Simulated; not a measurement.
# Ti2Cl2O2, LC-ωPBE: a self-consistent calculation at fixed positions

Program: an electronic-structure code (development build), plane waves with its own PAW datasets. The cell matches entry 1538554 of the Crystallography Open Database, at 0.973 times its volume per atom.

## Input

Lengths are in Å, energies in eV and positions fractional. Keys for the starting density, mixing and convergence are left out.

```yaml
crystal:
  lattice:
    - [3.755441, 0.0, 0.0]
    - [0.0, 3.349179, 0.0]
    - [0.0, 0.0, 7.956778]
  atoms:
    - { symbol: Ti, position: [0.0, 0.5, 0.122], spin: 1.0 }
    - { symbol: Ti, position: [0.5, 0.0, 0.878], spin: -1.0 }
    - { symbol: Cl, position: [0.0, 0.0, 0.32], spin: 0.0 }
    - { symbol: Cl, position: [0.5, 0.5, 0.68], spin: 0.0 }
    - { symbol: O, position: [0.0, 0.0, 0.935], spin: 0.0 }
    - { symbol: O, position: [0.5, 0.5, 0.065], spin: 0.0 }
kpoints:
  mp_grid: { grid: [5, 5, 3], shift: [0, 0, 0] }
magnetization:
  spin_polarized: true
scf:
  occupations: { method: fermi_dirac }
hamiltonian:
  pseudopotentials: { kind: paw }
  xc: lc_wpbe
basis:
  ecutwfc: 420
```

## Result

- Free energy: -8309.0189 eV per cell, -1384.8365 eV per atom (its zero depends on the PAW datasets)
- Energy extrapolated to zero smearing: -8309.0189 eV per cell
- Valence electrons: 50
- k-points at the start of the run: 18
- Spin: collinear
- Total spin moment of the cell: about 0.0 μB

Electrons near each atom are the smooth valence density's integral over a sphere (radii in Å: Ti 1.40, Cl 1.28, O 0.95). The spheres may overlap, only waves up to 11 Å⁻¹ are summed, and the values aren't ionic charges. The spin moments are the program's own, from other spheres that don't overlap.

| Atom | Electrons | Spin moment, μB |
|---|---|---|
| Ti 1 | 11.43 | 0.68 |
| Ti 2 | 11.43 | -0.68 |
| Cl 3 | 6.39 | 0.01 |
| Cl 4 | 6.39 | -0.01 |
| O 5 | 5.83 | 0.03 |
| O 6 | 5.83 | -0.03 |

Long-wave Fourier components of the smooth valence density, as its integral over the cell times exp(-iG·r), in electrons:

| h k l | d, Å | Re | Im |
|---|---|---|---|
| 0 0 1 | 7.957 | 20.9 | 0.00 |
| 0 0 2 | 3.978 | 1.61 | 0.00 |
| 1 0 1 | 3.396 | 0.00 | -14.5 |
| 1 0 -1 | 3.396 | 0.00 | 14.5 |
| 0 1 1 | 3.087 | 0.00 | 7.07 |
| 0 1 -1 | 3.087 | 0.00 | -7.07 |
| 1 0 2 | 2.731 | 0.00 | -2.57 |
| 1 0 -2 | 2.731 | 0.00 | 2.57 |
| 0 0 3 | 2.652 | -0.26 | 0.00 |
| 0 1 2 | 2.562 | 0.00 | 22.5 |
| 0 1 -2 | 2.562 | 0.00 | -22.5 |
| 1 1 0 | 2.500 | 0.71 | 0.00 |
| 1 -1 0 | 2.500 | 0.71 | 0.00 |
| 1 1 1 | 2.385 | -3.49 | 0.00 |

This state isn't known to be the ground state. A hybrid can settle in a wrong state on a partly filled d or f shell, so these values are doubtful.
